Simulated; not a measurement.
# Ge3Pd3I3, PBE: a self-consistent calculation at fixed positions

Program: an electronic-structure code (development build), plane waves with its own PAW datasets. The cell is a known structure type with other elements put in, then strained and with its atoms displaced. It was generated, and needn't be a real material.

## Input

Lengths are in Å, energies in eV and positions fractional. Keys for the starting density, mixing and convergence are left out.

```yaml
crystal:
  lattice:
    - [4.09929, 6.839276, -0.098371]
    - [-3.726981, 6.624324, -0.212209]
    - [0.061334, -0.096612, 4.347189]
  atoms:
    - { symbol: Ge, position: [0.325587, 0.337143, 0.986023] }
    - { symbol: Ge, position: [0.672533, 0.679058, 0.013381] }
    - { symbol: Ge, position: [0.98886, 0.006951, 0.487659] }
    - { symbol: Pd, position: [0.260506, 0.74393, 0.004869] }
    - { symbol: Pd, position: [0.738049, 0.002064, 0.006033] }
    - { symbol: Pd, position: [0.989881, 0.264444, 0.987162] }
    - { symbol: I, position: [0.578325, 0.43834, 0.530758] }
    - { symbol: I, position: [0.409996, 0.003048, 0.49778] }
    - { symbol: I, position: [0.00826, 0.59041, 0.50916] }
kpoints:
  mp_grid: { grid: [3, 3, 4], shift: [0.0, 0.0, 0.5] }
magnetization:
  spin_polarized: false
scf:
  occupations: { method: fermi_dirac, width: 0.0142 }
  lower_state_search: "off"
hamiltonian:
  pseudopotentials: { kind: paw }
  xc: pbe
basis:
  ecutwfc: 420
```

## Result

- Free energy: -56339.6550 eV per cell, -6259.9617 eV per atom (its zero depends on the PAW datasets)
- Energy extrapolated to zero smearing: -56339.6540 eV per cell
- Valence electrons: 147
- k-points at the start of the run: 18
- Spin: not polarised

Electrons near each atom are the smooth valence density's integral over a sphere (radii in Å: Ge 1.40, Pd 1.40, I 1.40). The spheres may overlap, only waves up to 11 Å⁻¹ are summed, and the values aren't ionic charges.

| Atom | Electrons |
|---|---|
| Ge 1 | 12.45 |
| Ge 2 | 12.49 |
| Ge 3 | 12.47 |
| Pd 4 | 16.98 |
| Pd 5 | 17.01 |
| Pd 6 | 16.97 |
| I 7 | 14.99 |
| I 8 | 15.00 |
| I 9 | 15.02 |

Long-wave Fourier components of the smooth valence density, as its integral over the cell times exp(-iG·r), in electrons:

| h k l | d, Å | Re | Im |
|---|---|---|---|
| 1 0 0 | 6.926 | 4.05 | 0.13 |
| 1 1 0 | 6.719 | 3.32 | -0.16 |
| 0 1 0 | 6.597 | 3.34 | 2.01 |
| 0 0 1 | 4.342 | 16.2 | 2.36 |
| 2 1 0 | 3.984 | 3.67 | -3.85 |
| 1 -1 0 | 3.907 | 2.46 | 9.16 |
| 1 2 0 | 3.795 | 0.28 | 6.07 |
| 1 1 -1 | 3.727 | -1.94 | -0.26 |
| 0 1 -1 | 3.711 | -3.69 | 3.52 |
| 1 0 1 | 3.684 | 0.08 | 0.66 |
| 1 0 -1 | 3.674 | -1.10 | 2.35 |
| 1 1 1 | 3.572 | -2.27 | 1.02 |
| 0 1 1 | 3.549 | 3.21 | -5.04 |
| 2 0 0 | 3.463 | 7.93 | 2.33 |

This state isn't known to be the ground state.
